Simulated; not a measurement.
# CrS2Ca, ωPBEh: a self-consistent calculation at fixed positions

Program: an electronic-structure code (development build), plane waves with its own PAW datasets. The cell is a known structure type with other elements put in, then strained and with its atoms displaced. It was generated, and needn't be a real material.

## Input

Lengths are in Å, energies in eV and positions fractional. Keys for the starting density, mixing and convergence are left out.

```yaml
crystal:
  lattice:
    - [1.874186, 3.261533, 0.014422]
    - [-1.734555, 3.180917, -0.029373]
    - [0.076286, -0.015036, 6.64484]
  atoms:
    - { symbol: Cr, position: [0.006557, 0.02326, 0.960035], spin: 3.0 }
    - { symbol: S, position: [0.304818, 0.276729, 0.216377] }
    - { symbol: S, position: [0.657204, 0.561312, 0.77771] }
    - { symbol: Ca, position: [0.02809, 0.990313, 0.456535] }
kpoints:
  mp_grid: { grid: [6, 6, 3], shift: [0, 0, 0] }
magnetization:
  spin_polarized: true
scf:
  occupations: { method: fermi_dirac }
hamiltonian:
  pseudopotentials: { kind: paw }
  xc: wpbeh
basis:
  ecutwfc: 420
```

## Result

- Free energy: -7007.0655 eV per cell, -1751.7664 eV per atom (its zero depends on the PAW datasets)
- Energy extrapolated to zero smearing: -7007.0653 eV per cell
- Valence electrons: 36
- k-points at the start of the run: 56
- Spin: collinear
- Total spin moment of the cell: about 4.0 μB

Electrons near each atom are the smooth valence density's integral over a sphere (radii in Å: Cr 1.40, S 1.32, Ca 1.40). The spheres may overlap, only waves up to 11 Å⁻¹ are summed, and the values aren't ionic charges. The spin moments are the program's own, from other spheres that don't overlap.

| Atom | Electrons | Spin moment, μB |
|---|---|---|
| Cr 1 | 13.31 | 3.10 |
| S 2 | 5.52 | 0.00 |
| S 3 | 5.63 | 0.00 |
| Ca 4 | 8.62 | 0.03 |

Long-wave Fourier components of the smooth valence density, as its integral over the cell times exp(-iG·r), in electrons:

| h k l | d, Å | Re | Im |
|---|---|---|---|
| 0 0 1 | 6.643 | 6.03 | 0.86 |
| 0 0 2 | 3.322 | 7.89 | 7.80 |
| 1 1 0 | 3.219 | 13.5 | -4.00 |
| 1 0 0 | 3.207 | 13.0 | -1.76 |
| 0 1 0 | 3.088 | 12.1 | -2.84 |
| 1 0 1 | 2.909 | -1.40 | 0.74 |
| 1 1 -1 | 2.903 | -0.79 | -4.80 |
| 1 1 1 | 2.891 | 6.94 | 2.20 |
| 1 0 -1 | 2.867 | 7.80 | 0.15 |
| 0 1 -1 | 2.825 | 5.84 | -0.88 |
| 0 1 1 | 2.776 | 0.37 | -2.88 |
| 1 0 2 | 2.329 | 11.4 | 5.13 |
| 1 1 -2 | 2.318 | 9.61 | -7.55 |
| 1 1 2 | 2.305 | 12.8 | 5.40 |

This state isn't known to be the ground state. A hybrid can settle in a wrong state on a partly filled d or f shell, so these values are doubtful.
